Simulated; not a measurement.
# CdIn2Te4, r2SCAN: a self-consistent calculation at fixed positions

Program: an electronic-structure code (development build), plane waves with its own PAW datasets. The cell is a slab in vacuum. It was generated, and needn't be a real material.

## Input

Lengths are in Å, energies in eV and positions fractional. Keys for the starting density, mixing and convergence are left out.

```yaml
crystal:
  lattice:
    - [6.202072, 0.0, 0.0]
    - [3.273032, -6.710649, 0.0]
    - [0.0, 0.0, 17.120714]
  atoms:
    - { symbol: Cd, position: [0.959816, 0.07625, 0.079947] }
    - { symbol: In, position: [0.330974, 0.316608, 0.241453] }
    - { symbol: In, position: [0.65202, 0.698671, 0.166066] }
    - { symbol: Te, position: [0.236774, 0.983121, 0.212997] }
    - { symbol: Te, position: [0.536736, 0.400475, 0.111781] }
    - { symbol: Te, position: [0.843044, 0.794971, 0.034783] }
    - { symbol: Te, position: [0.949668, 0.605596, 0.285718] }
kpoints:
  mp_grid: { grid: [3, 3, 1], shift: [0.0, 0.0, 0.0] }
magnetization:
  spin_polarized: false
scf:
  occupations: { method: fermi_dirac, width: 0.0229 }
  lower_state_search: "off"
hamiltonian:
  pseudopotentials: { kind: paw }
  xc: r2scan
basis:
  ecutwfc: 500
```

## Result

- Free energy: -47471.6631 eV per cell, -6781.6662 eV per atom (its zero depends on the PAW datasets)
- Energy extrapolated to zero smearing: -47471.6631 eV per cell
- Valence electrons: 110
- k-points at the start of the run: 5
- Spin: not polarised

Electrons near each atom are the smooth valence density's integral over a sphere (radii in Å: Cd 1.40, In 1.40, Te 1.40). The spheres may overlap, only waves up to 11 Å⁻¹ are summed, and the values aren't ionic charges.

| Atom | Electrons |
|---|---|
| Cd 1 | 18.75 |
| In 2 | 11.47 |
| In 3 | 11.56 |
| Te 4 | 14.18 |
| Te 5 | 14.16 |
| Te 6 | 14.15 |
| Te 7 | 14.25 |

Long-wave Fourier components of the smooth valence density, as its integral over the cell times exp(-iG·r), in electrons:

| h k l | d, Å | Re | Im |
|---|---|---|---|
| 0 0 1 | 17.121 | 51.8 | -77.2 |
| 0 0 2 | 8.560 | -18.3 | -48.6 |
| 0 1 0 | 6.711 | 3.28 | 7.86 |
| 0 1 1 | 6.248 | 15.3 | 6.48 |
| 0 1 -1 | 6.248 | 10.2 | -0.68 |
| 0 0 3 | 5.707 | -7.88 | -5.98 |
| 1 1 0 | 5.684 | -2.37 | 2.92 |
| 1 0 0 | 5.574 | 13.9 | 8.95 |
| 1 1 1 | 5.395 | 11.8 | 10.1 |
| 1 1 -1 | 5.395 | 19.1 | -4.52 |
| 1 0 1 | 5.301 | 1.85 | 12.3 |
| 1 0 -1 | 5.301 | 10.0 | 21.2 |
| 0 1 2 | 5.281 | 9.06 | -8.92 |
| 0 1 -2 | 5.281 | 17.6 | 13.1 |

This state isn't known to be the ground state.
